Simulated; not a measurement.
# Si2CaCo2, r2SCAN: a self-consistent calculation at fixed positions

Program: an electronic-structure code (development build), plane waves with its own PAW datasets. The cell is a known structure type with other elements put in, at an estimated volume. It was generated, and needn't be a real material.

## Input

Lengths are in Å, energies in eV and positions fractional. Keys for the starting density, mixing and convergence are left out.

```yaml
crystal:
  lattice:
    - [0.0, 4.006905, 0.0]
    - [4.006905, 0.0, 0.0]
    - [2.003453, 2.003453, -4.959041]
  atoms:
    - { symbol: Si, position: [0.384, 0.384, 0.232] }
    - { symbol: Si, position: [0.616, 0.616, 0.768] }
    - { symbol: Ca, position: [0.0, 0.0, 0.0] }
    - { symbol: Co, position: [0.75, 0.25, 0.5] }
    - { symbol: Co, position: [0.25, 0.75, 0.5] }
kpoints:
  mp_grid: { grid: [5, 5, 4], shift: [0.0, 0.0, 0.5] }
magnetization:
  spin_polarized: false
scf:
  occupations: { method: methfessel_paxton, width: 0.0304 }
  lower_state_search: "off"
hamiltonian:
  pseudopotentials: { kind: paw }
  xc: r2scan
basis:
  ecutwfc: 500
```

## Result

- Free energy: -13364.8721 eV per cell, -2672.9744 eV per atom (its zero depends on the PAW datasets)
- Energy extrapolated to zero smearing: -13364.8722 eV per cell
- Valence electrons: 52
- k-points at the start of the run: 30
- Spin: not polarised

Electrons near each atom are the smooth valence density's integral over a sphere (radii in Å: Si 1.40, Ca 1.40, Co 1.39). The spheres may overlap, only waves up to 11 Å⁻¹ are summed, and the values aren't ionic charges.

| Atom | Electrons |
|---|---|
| Si 1 | 3.63 |
| Si 2 | 3.63 |
| Ca 3 | 8.52 |
| Co 4 | 16.68 |
| Co 5 | 16.68 |

Long-wave Fourier components of the smooth valence density, as its integral over the cell times exp(-iG·r), in electrons:

| h k l | d, Å | Re | Im |
|---|---|---|---|
| 0 0 1 | 4.959 | -22.0 | 0.00 |
| 0 1 0 | 3.715 | 3.98 | 0.00 |
| 1 0 0 | 3.715 | 3.98 | 0.00 |
| 0 1 1 | 3.715 | 3.98 | 0.00 |
| 1 0 1 | 3.715 | 3.98 | 0.00 |
| 1 -1 0 | 2.833 | -17.4 | 0.00 |
| 1 1 1 | 2.833 | -17.4 | 0.00 |
| 0 1 -1 | 2.550 | 5.48 | 0.00 |
| 1 0 -1 | 2.550 | 5.48 | 0.00 |
| 0 1 2 | 2.550 | 5.48 | 0.00 |
| 1 0 2 | 2.550 | 5.48 | 0.00 |
| 0 0 2 | 2.479 | 26.1 | 0.00 |
| 1 1 0 | 2.460 | 27.1 | 0.00 |
| 1 1 2 | 2.460 | 27.1 | 0.00 |

This state isn't known to be the ground state.
